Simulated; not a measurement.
# Mn2O4, r2SCAN: a self-consistent calculation at fixed positions

Program: an electronic-structure code (development build), plane waves with its own PAW datasets. The cell is a known structure type with other elements put in, at an estimated volume. It was generated, and needn't be a real material.

## Input

Lengths are in Å, energies in eV and positions fractional. Keys for the starting density, mixing and convergence are left out.

```yaml
crystal:
  lattice:
    - [4.39004299, 0.0, 0.0]
    - [0.0, 4.39004299, 0.0]
    - [0.0, 0.0, 2.88580212]
  atoms:
    - { symbol: Mn, position: [0.0, 0.0, 0.0], spin: 3.0 }
    - { symbol: Mn, position: [0.5, 0.5, 0.5], spin: -3.0 }
    - { symbol: O, position: [0.304, 0.304, 0.0] }
    - { symbol: O, position: [0.696, 0.696, 0.0] }
    - { symbol: O, position: [0.804, 0.196, 0.5] }
    - { symbol: O, position: [0.196, 0.804, 0.5] }
kpoints:
  mp_grid: { grid: [4, 4, 6], shift: [0.0, 0.0, 0.0] }
magnetization:
  spin_polarized: true
scf:
  occupations: { method: fermi_dirac, width: 0.0163 }
hamiltonian:
  pseudopotentials: { kind: paw }
  xc: r2scan
basis:
  ecutwfc: 500
```

## Result

- Free energy: -10083.9642 eV per cell, -1680.6607 eV per atom (its zero depends on the PAW datasets)
- Energy extrapolated to zero smearing: -10083.9642 eV per cell
- Valence electrons: 54
- k-points at the start of the run: 28
- Spin: collinear
- Total spin moment of the cell: about 0.0 μB

Electrons near each atom are the smooth valence density's integral over a sphere (radii in Å: Mn 1.40, O 0.95). The spheres may overlap, only waves up to 11 Å⁻¹ are summed, and the values aren't ionic charges. The spin moments are the program's own, from other spheres that don't overlap.

| Atom | Electrons | Spin moment, μB |
|---|---|---|
| Mn 1 | 15.85 | 2.42 |
| Mn 2 | 15.85 | -2.42 |
| O 3 | 5.78 | -0.04 |
| O 4 | 5.78 | -0.04 |
| O 5 | 5.78 | 0.04 |
| O 6 | 5.78 | 0.04 |

Long-wave Fourier components of the smooth valence density, as its integral over the cell times exp(-iG·r), in electrons:

| h k l | d, Å | Re | Im |
|---|---|---|---|
| 1 1 0 | 3.104 | 22.6 | 0.00 |
| 1 -1 0 | 3.104 | 22.6 | 0.00 |
| 0 1 1 | 2.411 | 12.5 | 0.00 |
| 0 1 -1 | 2.411 | 12.5 | 0.00 |
| 1 0 1 | 2.411 | 12.5 | 0.00 |
| 1 0 -1 | 2.411 | 12.5 | 0.00 |
| 0 2 0 | 2.195 | 5.70 | 0.00 |
| 2 0 0 | 2.195 | 5.70 | 0.00 |
| 1 1 1 | 2.114 | -11.6 | 0.00 |
| 1 1 -1 | 2.114 | -11.6 | 0.00 |
| 1 -1 1 | 2.114 | 11.6 | 0.00 |
| 1 -1 -1 | 2.114 | 11.6 | 0.00 |
| 1 2 0 | 1.963 | 7.03 | 0.00 |
| 1 -2 0 | 1.963 | -7.03 | 0.00 |

This state isn't known to be the ground state.
